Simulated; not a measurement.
# TmI2, r2SCAN: a self-consistent calculation at fixed positions

Program: an electronic-structure code (development build), plane waves with its own PAW datasets. The system is an isolated atom, molecule or cluster in a periodic box.

## Input

Lengths are in Å, energies in eV and positions fractional. Keys for the starting density, mixing and convergence are left out.

```yaml
crystal:
  lattice:
    - [14.725998, 0.0, 0.0]
    - [0.0, 14.725998, 0.0]
    - [0.0, 0.0, 14.725998]
  atoms:
    - { symbol: Tm, position: [0.5, 0.5, 0.5] }
    - { symbol: I, position: [0.5, 0.5, 0.706071492] }
    - { symbol: I, position: [0.5, 0.5, 0.293928508] }
kpoints:
  mp_grid: { grid: [1, 1, 1], shift: [0.0, 0.0, 0.0] }
magnetization:
  spin_polarized: false
scf:
  occupations: { method: gaussian, width: 0.0205 }
hamiltonian:
  pseudopotentials: { kind: paw }
  xc: r2scan
basis:
  ecutwfc: 500
```

## Result

- Free energy: -27979.9164 eV per cell, -9326.6388 eV per atom (its zero depends on the PAW datasets)
- Energy extrapolated to zero smearing: -27979.9057 eV per cell
- Valence electrons: 57
- k-points at the start of the run: 1 (the crystal's symmetry wasn't imposed)
- Spin: not polarised

Electrons near each atom are the smooth valence density's integral over a sphere (radii in Å: Tm 1.40, I 1.40). The spheres may overlap, only waves up to 11 Å⁻¹ are summed, and the values aren't ionic charges.

| Atom | Electrons |
|---|---|
| Tm 1 | 20.77 |
| I 2 | 15.09 |
| I 3 | 15.09 |

Long-wave Fourier components of the smooth valence density, as its integral over the cell times exp(-iG·r), in electrons:

| h k l | d, Å | Re | Im |
|---|---|---|---|
| 0 0 1 | 14.726 | -31.0 | 0.00 |
| 0 1 0 | 14.726 | -55.7 | 0.00 |
| 1 0 0 | 14.726 | -55.7 | 0.00 |
| 0 1 1 | 10.413 | 30.5 | 0.00 |
| 0 1 -1 | 10.413 | 30.5 | 0.00 |
| 1 0 1 | 10.413 | 30.5 | 0.00 |
| 1 0 -1 | 10.413 | 30.5 | 0.00 |
| 1 1 0 | 10.413 | 54.4 | 0.00 |
| 1 -1 0 | 10.413 | 54.4 | 0.00 |
| 1 1 1 | 8.502 | -29.9 | 0.00 |
| 1 1 -1 | 8.502 | -29.9 | 0.00 |
| 1 -1 1 | 8.502 | -29.9 | 0.00 |
| 1 -1 -1 | 8.502 | -29.9 | 0.00 |
| 0 0 2 | 7.363 | -6.15 | 0.00 |

This state isn't known to be the ground state.
